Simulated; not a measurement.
# Te4Er2Li4, PBE +U: a self-consistent calculation at fixed positions

Program: an electronic-structure code (development build), plane waves with its own PAW datasets. The cell is a known structure type with other elements put in, then strained and with its atoms displaced. It was generated, and needn't be a real material.

## Input

Lengths are in Å, energies in eV and positions fractional. Keys for the starting density, mixing and convergence are left out.

```yaml
crystal:
  lattice:
    - [6.630154, -0.04695, 0.009615]
    - [3.359115, -6.384702, -0.037121]
    - [2.422867, -0.059341, -6.267724]
  atoms:
    - { symbol: Te, position: [0.131446, 0.003934, 0.676536] }
    - { symbol: Te, position: [0.868914, 0.017868, 0.350378] }
    - { symbol: Er, position: [0.141018, 0.695988, 0.007237] }
    - { symbol: Er, position: [0.869005, 0.300463, 0.99482] }
    - { symbol: Te, position: [0.628614, 0.021416, 0.144033] }
    - { symbol: Te, position: [0.339869, 0.009338, 0.861478] }
    - { symbol: Li, position: [0.432903, 0.574505, 0.260193] }
    - { symbol: Li, position: [0.997295, 0.571857, 0.745] }
    - { symbol: Li, position: [0.588206, 0.391008, 0.737453] }
    - { symbol: Li, position: [0.992348, 0.422609, 0.252837] }
kpoints:
  mp_grid: { grid: [3, 3, 3], shift: [0.5, 0.5, 0.5] }
magnetization:
  spin_polarized: true
scf:
  occupations: { method: fermi_dirac, width: 0.0461 }
hamiltonian:
  pseudopotentials: { kind: paw }
  xc: pbe
  hubbard:
    projectors: all-electron-ortho-atomic
    sites: [{ species: Er, l: f, u_eff: 2.27 }]
basis:
  ecutwfc: 420
```

## Result

- Free energy: -52906.5981 eV per cell, -5290.6598 eV per atom (its zero depends on the PAW datasets)
- Energy extrapolated to zero smearing: -52906.5682 eV per cell
- Valence electrons: 120
- k-points at the start of the run: 14
- Spin: collinear
- Total spin moment of the cell: about 5.5 μB

Electrons near each atom are the smooth valence density's integral over a sphere (radii in Å: Te 1.40, Er 1.40, Li 1.40). The spheres may overlap, only waves up to 11 Å⁻¹ are summed, and the values aren't ionic charges. The spin moments are the program's own, from other spheres that don't overlap.

| Atom | Electrons | Spin moment, μB |
|---|---|---|
| Te 1 | 14.69 | 0.00 |
| Te 2 | 14.35 | 0.00 |
| Er 3 | 20.15 | 2.48 |
| Er 4 | 20.30 | 2.51 |
| Te 5 | 14.32 | 0.00 |
| Te 6 | 14.66 | 0.00 |
| Li 7 | 2.50 | 0.03 |
| Li 8 | 2.56 | 0.02 |
| Li 9 | 2.50 | 0.03 |
| Li 10 | 2.60 | 0.02 |

Long-wave Fourier components of the smooth valence density, as its integral over the cell times exp(-iG·r), in electrons:

| h k l | d, Å | Re | Im |
|---|---|---|---|
| 0 1 0 | 6.360 | 34.1 | -5.28 |
| 0 0 1 | 6.271 | 41.9 | 0.67 |
| 1 1 0 | 5.582 | 22.9 | -1.82 |
| 1 0 0 | 5.546 | 27.3 | -1.96 |
| 1 1 1 | 5.085 | 29.7 | -1.72 |
| 1 0 1 | 5.015 | 34.0 | -0.90 |
| 0 1 1 | 4.495 | -8.24 | 0.59 |
| 0 1 -1 | 4.436 | -8.46 | -1.91 |
| 1 0 -1 | 3.625 | -18.6 | -4.99 |
| 1 1 -1 | 3.619 | -25.6 | -0.95 |
| 1 2 0 | 3.511 | -28.0 | -1.12 |
| 1 -1 0 | 3.484 | -30.6 | -0.87 |
| 1 2 1 | 3.390 | -14.8 | -0.48 |
| 1 -1 1 | 3.328 | -14.0 | 1.53 |

This state isn't known to be the ground state. An open f shell has many self-consistent states, and a run often ends in a higher one.
